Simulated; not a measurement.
# Cs4Br4, a composed functional: a self-consistent calculation at fixed positions

Program: an electronic-structure code (development build), plane waves with its own PAW datasets. The cell is disordered. It was generated, and needn't be a real material.

## Input

Lengths are in Å, energies in eV and positions fractional. Keys for the starting density, mixing and convergence are left out.

```yaml
crystal:
  lattice:
    - [7.113786, 0.139684, -0.100876]
    - [-0.845964, 7.306383, 0.596428]
    - [1.146295, -0.552406, 6.351148]
  atoms:
    - { symbol: Cs, position: [0.971643, 0.385599, 0.2322] }
    - { symbol: Cs, position: [0.297857, 0.876622, 0.228694] }
    - { symbol: Cs, position: [0.338896, 0.24997, 0.704716] }
    - { symbol: Cs, position: [0.796437, 0.988817, 0.816808] }
    - { symbol: Br, position: [0.739763, 0.536258, 0.690577] }
    - { symbol: Br, position: [0.435464, 0.718313, 0.659471] }
    - { symbol: Br, position: [0.750119, 0.786502, 0.285745] }
    - { symbol: Br, position: [0.558259, 0.468634, 0.076711] }
kpoints:
  mp_grid: { grid: [3, 3, 3], shift: [0.0, 0.5, 0.0] }
magnetization:
  spin_polarized: false
scf:
  occupations: { method: fermi_dirac, width: 0.0192 }
  lower_state_search: "off"
hamiltonian:
  pseudopotentials: { kind: paw }
  xc: { exchange: r2scan, correlation: pbesol }
basis:
  ecutwfc: 500
```

## Result

- Free energy: -33989.5570 eV per cell, -4248.6946 eV per atom (its zero depends on the PAW datasets)
- Energy extrapolated to zero smearing: -33989.5570 eV per cell
- Valence electrons: 64
- k-points at the start of the run: 14
- Spin: not polarised

Electrons near each atom are the smooth valence density's integral over a sphere (radii in Å: Cs 1.40, Br 1.40). The spheres may overlap, only waves up to 11 Å⁻¹ are summed, and the values aren't ionic charges.

| Atom | Electrons |
|---|---|
| Cs 1 | 6.69 |
| Cs 2 | 6.69 |
| Cs 3 | 6.69 |
| Cs 4 | 6.70 |
| Br 5 | 6.25 |
| Br 6 | 6.19 |
| Br 7 | 6.17 |
| Br 8 | 6.19 |

Long-wave Fourier components of the smooth valence density, as its integral over the cell times exp(-iG·r), in electrons:

| h k l | d, Å | Re | Im |
|---|---|---|---|
| 0 1 0 | 7.345 | -5.26 | 6.13 |
| 1 0 0 | 6.992 | -8.66 | 7.45 |
| 0 0 1 | 6.392 | 1.05 | 1.22 |
| 1 -1 0 | 5.318 | 7.01 | 1.03 |
| 1 0 1 | 5.145 | -1.60 | -4.78 |
| 0 1 -1 | 4.846 | -4.23 | -4.34 |
| 1 1 0 | 4.843 | -2.19 | -9.72 |
| 0 1 1 | 4.798 | 4.22 | -2.45 |
| 1 0 -1 | 4.382 | 1.73 | 8.91 |
| 1 -1 1 | 4.375 | -0.21 | 7.66 |
| 1 1 1 | 4.069 | -1.11 | 4.54 |
| 1 -1 -1 | 3.852 | 2.16 | -7.58 |
| 1 1 -1 | 3.680 | 10.3 | 1.33 |
| 0 2 0 | 3.672 | 0.63 | 9.37 |

This state isn't known to be the ground state.
